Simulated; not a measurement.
# Mn2Nb2F12, PBE +U: a self-consistent calculation at fixed positions

Program: an electronic-structure code (development build), plane waves with its own PAW datasets. The cell matches entry 1507759 of the Crystallography Open Database, at 0.996 times its volume per atom.

## Input

Lengths are in Å, energies in eV and positions fractional. Keys for the starting density, mixing and convergence are left out.

```yaml
crystal:
  lattice:
    - [0.0, 3.10534758, 9.58793944]
    - [-2.68930228, -1.5526638, 9.58793944]
    - [2.68930228, -1.5526638, 9.58793944]
  atoms:
    - { symbol: Mn, position: [0.25, 0.25, 0.25] }
    - { symbol: Mn, position: [0.75, 0.75, 0.75] }
    - { symbol: Nb, position: [0.0, 0.0, 0.0] }
    - { symbol: Nb, position: [0.5, 0.5, 0.5] }
    - { symbol: F, position: [0.36055, 0.77865, 0.98215] }
    - { symbol: F, position: [0.86055, 0.27865, 0.48215] }
    - { symbol: F, position: [0.48215, 0.86055, 0.27865] }
    - { symbol: F, position: [0.98215, 0.36055, 0.77865] }
    - { symbol: F, position: [0.27865, 0.48215, 0.86055] }
    - { symbol: F, position: [0.77865, 0.98215, 0.36055] }
    - { symbol: F, position: [0.13945, 0.72135, 0.51785] }
    - { symbol: F, position: [0.63945, 0.22135, 0.01785] }
    - { symbol: F, position: [0.01785, 0.63945, 0.22135] }
    - { symbol: F, position: [0.51785, 0.13945, 0.72135] }
    - { symbol: F, position: [0.22135, 0.01785, 0.63945] }
    - { symbol: F, position: [0.72135, 0.51785, 0.13945] }
kpoints:
  mp_grid: { grid: [4, 4, 4], shift: [0.0, 0.0, 0.0] }
magnetization:
  spin_polarized: true
scf:
  occupations: { method: fermi_dirac, width: 0.0128 }
hamiltonian:
  pseudopotentials: { kind: paw }
  xc: pbe
  hubbard:
    projectors: all-electron-ortho-atomic
    sites:
      - { species: Mn, l: d, u: 4.64, j: 0.72 }
      - { species: Nb, l: d, u: 1.96, j: 0.47 }
basis:
  ecutwfc: 420
```

## Result

- Free energy: -26609.8461 eV per cell, -1663.1154 eV per atom (its zero depends on the PAW datasets)
- Energy extrapolated to zero smearing: -26609.8461 eV per cell
- Valence electrons: 140
- k-points at the start of the run: 36 (the crystal's symmetry wasn't imposed)
- Spin: collinear
- Total spin moment of the cell: about 8.0 μB

Electrons near each atom are the smooth valence density's integral over a sphere (radii in Å: Mn 1.40, Nb 1.40, F 0.96). The spheres may overlap, only waves up to 11 Å⁻¹ are summed, and the values aren't ionic charges. The spin moments are the program's own, from other spheres that don't overlap.

| Atom | Electrons | Spin moment, μB |
|---|---|---|
| Mn 1 | 14.07 | 4.23 |
| Mn 2 | 14.07 | 4.23 |
| Nb 3 | 11.89 | -0.46 |
| Nb 4 | 11.89 | -0.46 |
| F 5 | 6.76 | 0.01 |
| F 6 | 6.76 | 0.01 |
| F 7 | 6.76 | 0.00 |
| F 8 | 6.76 | 0.00 |
| F 9 | 6.76 | 0.01 |
| F 10 | 6.76 | 0.01 |
| F 11 | 6.76 | 0.01 |
| F 12 | 6.76 | 0.01 |
| F 13 | 6.76 | 0.00 |
| F 14 | 6.76 | 0.00 |
| F 15 | 6.76 | 0.01 |
| F 16 | 6.76 | 0.01 |

Long-wave Fourier components of the smooth valence density, as the integral over the cell of the density times exp(-iG·r), in electrons:

| h k l | d, Å | Re | Im |
|---|---|---|---|
| 2 2 2 | 4.794 | -2.51 | 0.00 |
| 0 1 1 | 4.431 | -2.30 | 0.00 |
| 1 0 1 | 4.431 | -2.22 | 0.00 |
| 1 1 0 | 4.431 | -2.34 | 0.00 |
| 2 1 1 | 3.909 | 54.6 | 0.00 |
| 1 1 2 | 3.909 | 54.8 | 0.00 |
| 1 2 1 | 3.909 | 54.5 | 0.00 |
| 3 3 2 | 2.846 | 19.7 | 0.00 |
| 3 2 3 | 2.846 | 20.1 | 0.00 |
| 2 3 3 | 2.846 | 19.8 | 0.00 |
| 1 0 -1 | 2.689 | 4.11 | 0.00 |
| 1 -1 0 | 2.689 | 4.24 | 0.00 |
| 0 1 -1 | 2.689 | 4.24 | 0.00 |
| 4 3 3 | 2.447 | -9.56 | 0.00 |

This state isn't known to be the ground state.
